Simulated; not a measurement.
# GeF3, a composed functional: a self-consistent calculation at fixed positions

Program: an electronic-structure code (development build), plane waves with its own PAW datasets. The system is an isolated atom, molecule or cluster in a periodic box.

## Input

Lengths are in Å, energies in eV and positions fractional. Keys for the starting density, mixing and convergence are left out.

```yaml
crystal:
  lattice:
    - [10.453411, 0.0, 0.0]
    - [0.0, 10.453411, 0.0]
    - [0.0, 0.0, 10.453411]
  atoms:
    - { symbol: Ge, position: [0.5, 0.5, 0.5] }
    - { symbol: F, position: [0.644746467, 0.5, 0.559464282] }
    - { symbol: F, position: [0.427626767, 0.625354117, 0.559464282] }
    - { symbol: F, position: [0.427626767, 0.374645883, 0.559464282] }
kpoints:
  mp_grid: { grid: [1, 1, 1], shift: [0.0, 0.0, 0.0] }
magnetization:
  spin_polarized: false
scf:
  occupations: { method: gaussian, width: 0.0852 }
  lower_state_search: "off"
hamiltonian:
  pseudopotentials: { kind: paw }
  xc: { exchange: { b88: 0.71, rpbe: 0.29 }, correlation: pbesol }
total_charge: 1
basis:
  ecutwfc: 420
```

## Result

- Free energy: -6734.7953 eV per cell, -1683.6988 eV per atom (its zero depends on the PAW datasets)
- Energy extrapolated to zero smearing: -6734.7953 eV per cell
- Valence electrons: 34
- k-points at the start of the run: 1
- Spin: not polarised

Electrons near each atom are the smooth valence density's integral over a sphere (radii in Å: Ge 1.40, F 0.96). The spheres may overlap, only waves up to 11 Å⁻¹ are summed, and the values aren't ionic charges.

| Atom | Electrons |
|---|---|
| Ge 1 | 15.34 |
| F 2 | 6.72 |
| F 3 | 6.72 |
| F 4 | 6.72 |

Long-wave Fourier components of the smooth valence density, as its integral over the cell times exp(-iG·r), in electrons:

| h k l | d, Å | Re | Im |
|---|---|---|---|
| 0 0 1 | 10.453 | -31.7 | 7.70 |
| 0 1 0 | 10.453 | -29.0 | 0.00 |
| 1 0 0 | 10.453 | -29.0 | -0.61 |
| 0 1 1 | 7.392 | 27.2 | -6.08 |
| 0 1 -1 | 7.392 | 27.2 | 6.08 |
| 1 0 1 | 7.392 | 27.4 | -5.52 |
| 1 0 -1 | 7.392 | 27.0 | 6.64 |
| 1 1 0 | 7.392 | 24.7 | -1.14 |
| 1 -1 0 | 7.392 | 24.7 | -1.14 |
| 1 1 1 | 6.035 | -22.9 | 5.71 |
| 1 1 -1 | 6.035 | -23.7 | -3.63 |
| 1 -1 1 | 6.035 | -22.9 | 5.71 |
| 1 -1 -1 | 6.035 | -23.7 | -3.63 |
| 0 0 2 | 5.227 | 25.8 | -13.4 |

This state isn't known to be the ground state.
